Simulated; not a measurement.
# PdHgCl6Cs2, RPBE: a self-consistent calculation at fixed positions

Program: an electronic-structure code (development build), plane waves with its own PAW datasets. The cell is disordered. It was generated, and needn't be a real material.

## Input

Lengths are in Å, energies in eV and positions fractional. Keys for the starting density, mixing and convergence are left out.

```yaml
crystal:
  lattice:
    - [7.265846, 0.341863, 0.119663]
    - [-0.304335, 6.039168, 0.183477]
    - [0.304061, -0.384792, 6.868747]
  atoms:
    - { symbol: Pd, position: [0.480942, 0.719555, 0.357935] }
    - { symbol: Hg, position: [0.847989, 0.721759, 0.14963] }
    - { symbol: Cl, position: [0.893773, 0.7052, 0.667709] }
    - { symbol: Cl, position: [0.066633, 0.281863, 0.345128] }
    - { symbol: Cs, position: [0.45055, 0.827359, 0.867988] }
    - { symbol: Cs, position: [0.95878, 0.21129, 0.882985] }
    - { symbol: Cl, position: [0.557888, 0.319909, 0.703235] }
    - { symbol: Cl, position: [0.602468, 0.147926, 0.239496] }
    - { symbol: Cl, position: [0.274686, 0.434478, 0.570466] }
    - { symbol: Cl, position: [0.759681, 0.438901, 0.431241] }
kpoints:
  mp_grid: { grid: [3, 3, 3], shift: [0.5, 0.5, 0.0] }
magnetization:
  spin_polarized: false
scf:
  occupations: { method: fermi_dirac, width: 0.0847 }
  lower_state_search: "off"
hamiltonian:
  pseudopotentials: { kind: paw }
  xc: rpbe
basis:
  ecutwfc: 420
```

## Result

- Free energy: -38670.3614 eV per cell, -3867.0361 eV per atom (its zero depends on the PAW datasets)
- Energy extrapolated to zero smearing: -38670.2381 eV per cell
- Valence electrons: 98
- k-points at the start of the run: 14
- Spin: not polarised

Electrons near each atom are the smooth valence density's integral over a sphere (radii in Å: Pd 1.40, Hg 1.40, Cl 1.28, Cs 1.40). The spheres may overlap, only waves up to 11 Å⁻¹ are summed, and the values aren't ionic charges.

| Atom | Electrons |
|---|---|
| Pd 1 | 16.96 |
| Hg 2 | 18.53 |
| Cl 3 | 6.16 |
| Cl 4 | 6.16 |
| Cs 5 | 6.72 |
| Cs 6 | 6.72 |
| Cl 7 | 6.23 |
| Cl 8 | 6.14 |
| Cl 9 | 6.15 |
| Cl 10 | 6.17 |

Long-wave Fourier components of the smooth valence density, as its integral over the cell times exp(-iG·r), in electrons:

| h k l | d, Å | Re | Im |
|---|---|---|---|
| 1 0 0 | 7.263 | -6.60 | 20.0 |
| 0 0 1 | 6.872 | -8.70 | -17.4 |
| 0 1 0 | 6.047 | -14.1 | 17.7 |
| 1 0 1 | 5.142 | 23.4 | 10.7 |
| 1 0 -1 | 4.854 | 1.28 | 5.94 |
| 1 -1 0 | 4.650 | 7.57 | 5.68 |
| 1 1 0 | 4.644 | -11.8 | -9.32 |
| 0 1 -1 | 4.603 | -2.35 | 3.26 |
| 0 1 1 | 4.479 | 28.9 | 5.95 |
| 1 -1 1 | 3.960 | 5.07 | -12.7 |
| 1 1 1 | 3.876 | -14.2 | 15.6 |
| 1 1 -1 | 3.820 | -0.52 | -3.33 |
| 1 -1 -1 | 3.751 | -2.98 | -4.09 |
| 2 0 0 | 3.631 | 15.3 | 16.9 |

This state isn't known to be the ground state.
